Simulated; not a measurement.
# Ca4Ga4Pt4, r2SCAN: a self-consistent calculation at fixed positions

Program: an electronic-structure code (development build), plane waves with its own PAW datasets. The cell matches entry 1527281 of the Crystallography Open Database, at 0.980 times its volume per atom.

## Input

Lengths are in Å, energies in eV and positions fractional. Keys for the starting density, mixing and convergence are left out.

```yaml
crystal:
  lattice:
    - [7.13622, 0.0, 0.0]
    - [0.0, 4.399543, 0.0]
    - [0.0, 0.0, 7.544486]
  atoms:
    - { symbol: Ca, position: [0.0088, 0.25, 0.6911] }
    - { symbol: Ca, position: [0.4912, 0.75, 0.1911] }
    - { symbol: Ca, position: [0.5088, 0.25, 0.8089] }
    - { symbol: Ca, position: [0.9912, 0.75, 0.3089] }
    - { symbol: Ga, position: [0.1704, 0.25, 0.0788] }
    - { symbol: Ga, position: [0.3296, 0.75, 0.5788] }
    - { symbol: Ga, position: [0.6704, 0.25, 0.4212] }
    - { symbol: Ga, position: [0.8296, 0.75, 0.9212] }
    - { symbol: Pt, position: [0.2983, 0.25, 0.4014] }
    - { symbol: Pt, position: [0.2017, 0.75, 0.9014] }
    - { symbol: Pt, position: [0.7983, 0.25, 0.0986] }
    - { symbol: Pt, position: [0.7017, 0.75, 0.5986] }
kpoints:
  mp_grid: { grid: [3, 4, 3], shift: [0.5, 0.5, 0.5] }
magnetization:
  spin_polarized: false
scf:
  occupations: { method: methfessel_paxton, width: 0.2888 }
  lower_state_search: "off"
hamiltonian:
  pseudopotentials: { kind: paw }
  xc: r2scan
basis:
  ecutwfc: 500
```

## Result

- Free energy: -72606.8113 eV per cell, -6050.5676 eV per atom (its zero depends on the PAW datasets)
- Energy extrapolated to zero smearing: -72606.8012 eV per cell
- Valence electrons: 164
- k-points at the start of the run: 8
- Spin: not polarised

Electrons near each atom are the smooth valence density's integral over a sphere (radii in Å: Ca 1.40, Ga 1.40, Pt 1.40). The spheres may overlap, only waves up to 11 Å⁻¹ are summed, and the values aren't ionic charges.

| Atom | Electrons |
|---|---|
| Ca 1 | 8.53 |
| Ca 2 | 8.53 |
| Ca 3 | 8.53 |
| Ca 4 | 8.53 |
| Ga 5 | 12.19 |
| Ga 6 | 12.19 |
| Ga 7 | 12.19 |
| Ga 8 | 12.19 |
| Pt 9 | 17.11 |
| Pt 10 | 17.11 |
| Pt 11 | 17.11 |
| Pt 12 | 17.11 |

Long-wave Fourier components of the smooth valence density, as its integral over the cell times exp(-iG·r), in electrons:

| h k l | d, Å | Re | Im |
|---|---|---|---|
| 1 0 1 | 5.184 | 22.5 | 0.00 |
| 1 0 -1 | 5.184 | 22.5 | 0.00 |
| 0 1 1 | 3.800 | -24.9 | 0.00 |
| 0 1 -1 | 3.800 | 24.9 | 0.00 |
| 0 0 2 | 3.772 | 19.5 | 0.00 |
| 2 0 0 | 3.568 | -37.5 | 0.00 |
| 1 1 1 | 3.354 | 8.07 | 0.00 |
| 1 1 -1 | 3.354 | 8.07 | 0.00 |
| 1 -1 1 | 3.354 | -8.07 | 0.00 |
| 1 -1 -1 | 3.354 | -8.07 | 0.00 |
| 1 0 2 | 3.335 | 14.1 | 0.00 |
| 1 0 -2 | 3.335 | -14.1 | 0.00 |
| 2 0 1 | 3.226 | 2.72 | 0.00 |
| 2 0 -1 | 3.226 | -2.72 | 0.00 |

This state isn't known to be the ground state.
